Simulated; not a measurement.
# Eu, r2SCAN: a self-consistent calculation at fixed positions

Program: an electronic-structure code (development build), plane waves with its own PAW datasets. The system is an isolated atom, molecule or cluster in a periodic box.

## Input

Lengths are in Å, energies in eV and positions fractional. Keys for the starting density, mixing and convergence are left out.

```yaml
crystal:
  lattice:
    - [10.808587, 0.0, 0.0]
    - [0.0, 11.856098, 0.0]
    - [0.0, 0.0, 10.275731]
  atoms:
    - { symbol: Eu, position: [0.943739, 0.30873, 0.478264] }
kpoints:
  mp_grid: { grid: [1, 1, 1], shift: [0.0, 0.0, 0.0] }
magnetization:
  spin_polarized: false
scf:
  occupations: { method: fermi_dirac }
hamiltonian:
  pseudopotentials: { kind: paw }
  xc: r2scan
basis:
  ecutwfc: 500
```

## Result

- Free energy: -8769.9619 eV per cell, -8769.9619 eV per atom (its zero depends on the PAW datasets)
- Energy extrapolated to zero smearing: -8769.8835 eV per cell
- Valence electrons: 17
- k-points at the start of the run: 1 (the crystal's symmetry wasn't imposed)
- Spin: not polarised

Electrons near each atom are the smooth valence density's integral over a sphere (radii in Å: Eu 1.40). The spheres may overlap, only waves up to 11 Å⁻¹ are summed, and the values aren't ionic charges.

| Atom | Electrons |
|---|---|
| Eu 1 | 14.66 |

Long-wave Fourier components of the smooth valence density, as its integral over the cell times exp(-iG·r), in electrons:

| h k l | d, Å | Re | Im |
|---|---|---|---|
| 0 1 0 | 11.856 | -5.80 | -15.0 |
| 1 0 0 | 10.809 | 14.9 | 5.51 |
| 0 0 1 | 10.276 | -15.7 | -2.15 |
| 1 1 0 | 7.987 | -0.23 | -15.2 |
| 1 -1 0 | 7.987 | -10.0 | 11.4 |
| 0 1 1 | 7.765 | 3.47 | 14.7 |
| 0 1 -1 | 7.765 | 7.30 | 13.2 |
| 1 0 1 | 7.447 | -13.2 | -7.02 |
| 1 0 -1 | 7.447 | -14.6 | -3.21 |
| 1 1 1 | 6.306 | -1.73 | 14.2 |
| 1 1 -1 | 6.306 | 2.17 | 14.1 |
| 1 -1 1 | 6.306 | 10.8 | -9.34 |
| 1 -1 -1 | 6.306 | 7.90 | -11.9 |
| 0 2 0 | 5.928 | -10.4 | 9.44 |

This state isn't known to be the ground state.
